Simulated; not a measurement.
# Ir3Er, PBE: a self-consistent calculation at fixed positions

Program: an electronic-structure code (development build), plane waves with its own PAW datasets. The cell is a known structure type with other elements put in, then strained and with its atoms displaced. It was generated, and needn't be a real material.

## Input

Lengths are in Å, energies in eV and positions fractional. Keys for the starting density, mixing and convergence are left out.

```yaml
crystal:
  lattice:
    - [4.157752, -0.077426, 0.005774]
    - [-0.077426, 4.142351, -0.059188]
    - [0.005774, -0.059188, 4.14948]
  atoms:
    - { symbol: Ir, position: [0.99735, 0.480165, 0.515712] }
    - { symbol: Ir, position: [0.517248, 0.01131, 0.502168] }
    - { symbol: Ir, position: [0.4872, 0.512329, 0.995249] }
    - { symbol: Er, position: [0.012068, 0.999834, 0.988553] }
kpoints:
  mp_grid: { grid: [4, 4, 4], shift: [0.0, 0.5, 0.0] }
magnetization:
  spin_polarized: false
scf:
  occupations: { method: fermi_dirac }
  lower_state_search: "off"
hamiltonian:
  pseudopotentials: { kind: paw }
  xc: pbe
basis:
  ecutwfc: 420
```

## Result

- Free energy: -47892.6683 eV per cell, -11973.1671 eV per atom (its zero depends on the PAW datasets)
- Energy extrapolated to zero smearing: -47892.3643 eV per cell
- Valence electrons: 73
- k-points at the start of the run: 32
- Spin: not polarised

Electrons near each atom are the smooth valence density's integral over a sphere (radii in Å: Ir 1.40, Er 1.40). The spheres may overlap, only waves up to 11 Å⁻¹ are summed, and the values aren't ionic charges.

| Atom | Electrons |
|---|---|
| Ir 1 | 15.81 |
| Ir 2 | 15.81 |
| Ir 3 | 15.80 |
| Er 4 | 20.25 |

Long-wave Fourier components of the smooth valence density, as its integral over the cell times exp(-iG·r), in electrons:

| h k l | d, Å | Re | Im |
|---|---|---|---|
| 1 0 0 | 4.156 | 4.68 | -0.75 |
| 0 0 1 | 4.148 | 4.64 | 3.06 |
| 0 1 0 | 4.139 | 4.72 | -1.48 |
| 1 -1 0 | 2.989 | 4.48 | 1.89 |
| 0 1 -1 | 2.973 | 4.37 | 2.79 |
| 1 0 1 | 2.939 | 4.61 | -1.52 |
| 1 0 -1 | 2.933 | 4.47 | -4.66 |
| 0 1 1 | 2.889 | 4.59 | 2.56 |
| 1 1 0 | 2.879 | 4.79 | -0.67 |
| 1 -1 1 | 2.451 | 35.6 | -0.60 |
| 1 -1 -1 | 2.400 | 34.8 | -1.09 |
| 1 1 -1 | 2.386 | 34.3 | -1.43 |
| 1 1 1 | 2.345 | 33.8 | -0.89 |
| 2 0 0 | 2.078 | 28.5 | -1.72 |

This state isn't known to be the ground state.
